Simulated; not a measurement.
# K2F6TiNa, r2SCAN +U: a self-consistent calculation at fixed positions

Program: an electronic-structure code (development build), plane waves with its own PAW datasets. The cell is a known structure type with other elements put in, at an estimated volume. It was generated, and needn't be a real material.

## Input

Lengths are in Å, energies in eV and positions fractional. Keys for the starting density, mixing and convergence are left out.

```yaml
crystal:
  lattice:
    - [0.0, 4.181117, 4.181117]
    - [4.181117, 0.0, 4.181117]
    - [4.181117, 4.181117, 0.0]
  atoms:
    - { symbol: K, position: [0.25, 0.25, 0.25] }
    - { symbol: K, position: [0.75, 0.75, 0.75] }
    - { symbol: F, position: [0.762, 0.238, 0.238] }
    - { symbol: F, position: [0.238, 0.762, 0.238] }
    - { symbol: F, position: [0.238, 0.762, 0.762] }
    - { symbol: F, position: [0.762, 0.238, 0.762] }
    - { symbol: F, position: [0.238, 0.238, 0.762] }
    - { symbol: F, position: [0.762, 0.762, 0.238] }
    - { symbol: Ti, position: [0.0, 0.0, 0.0] }
    - { symbol: Na, position: [0.5, 0.5, 0.5] }
kpoints:
  mp_grid: { grid: [4, 4, 4], shift: [0.0, 0.0, 0.0] }
magnetization:
  spin_polarized: true
scf:
  occupations: { method: fermi_dirac }
hamiltonian:
  pseudopotentials: { kind: paw }
  xc: r2scan
  hubbard:
    projectors: all-electron-ortho-atomic
    sites:
      - { species: Ti, l: d, u_eff: 2.08 }
      - { species: F, l: p, u_eff: 0.0 }
    v: [{ species: [Ti, F], l: [d, p], v: 0.57, r_cut: 2.388 }]
basis:
  ecutwfc: 500
```

## Result

- Free energy: -11951.9756 eV per cell, -1195.1976 eV per atom (its zero depends on the PAW datasets)
- Energy extrapolated to zero smearing: -11951.9756 eV per cell
- Valence electrons: 81
- k-points at the start of the run: 36 (the crystal's symmetry wasn't imposed)
- Spin: collinear
- Total spin moment of the cell: about 1.0 μB

Electrons near each atom are the smooth valence density's integral over a sphere (radii in Å: K 1.40, F 0.96, Ti 1.40, Na 1.40). The spheres may overlap, only waves up to 11 Å⁻¹ are summed, and the values aren't ionic charges. The spin moments are the program's own, from other spheres that don't overlap.

| Atom | Electrons | Spin moment, μB |
|---|---|---|
| K 1 | 7.81 | 0.00 |
| K 2 | 7.81 | 0.00 |
| F 3 | 6.76 | 0.00 |
| F 4 | 6.76 | 0.01 |
| F 5 | 6.76 | 0.00 |
| F 6 | 6.76 | 0.01 |
| F 7 | 6.76 | 0.00 |
| F 8 | 6.76 | 0.00 |
| Ti 9 | 11.45 | 0.73 |
| Na 10 | 8.64 | 0.00 |

Long-wave Fourier components of the smooth valence density, as its integral over the cell times exp(-iG·r), in electrons:

| h k l | d, Å | Re | Im |
|---|---|---|---|
| 0 0 1 | 4.828 | 4.53 | 0.00 |
| 0 1 0 | 4.828 | 4.50 | 0.00 |
| 1 0 0 | 4.828 | 4.53 | 0.00 |
| 1 1 1 | 4.828 | 4.50 | 0.00 |
| 0 1 1 | 4.181 | 16.2 | 0.00 |
| 1 0 1 | 4.181 | 16.1 | 0.00 |
| 1 1 0 | 4.181 | 16.2 | 0.00 |
| 0 1 -1 | 2.957 | 12.9 | 0.00 |
| 1 0 -1 | 2.957 | 13.1 | 0.00 |
| 1 1 2 | 2.957 | 12.9 | 0.00 |
| 1 -1 0 | 2.957 | 12.9 | 0.00 |
| 1 2 1 | 2.957 | 12.9 | 0.00 |
| 2 1 1 | 2.957 | 12.9 | 0.00 |
| 0 1 2 | 2.521 | -0.59 | 0.00 |

This state isn't known to be the ground state.
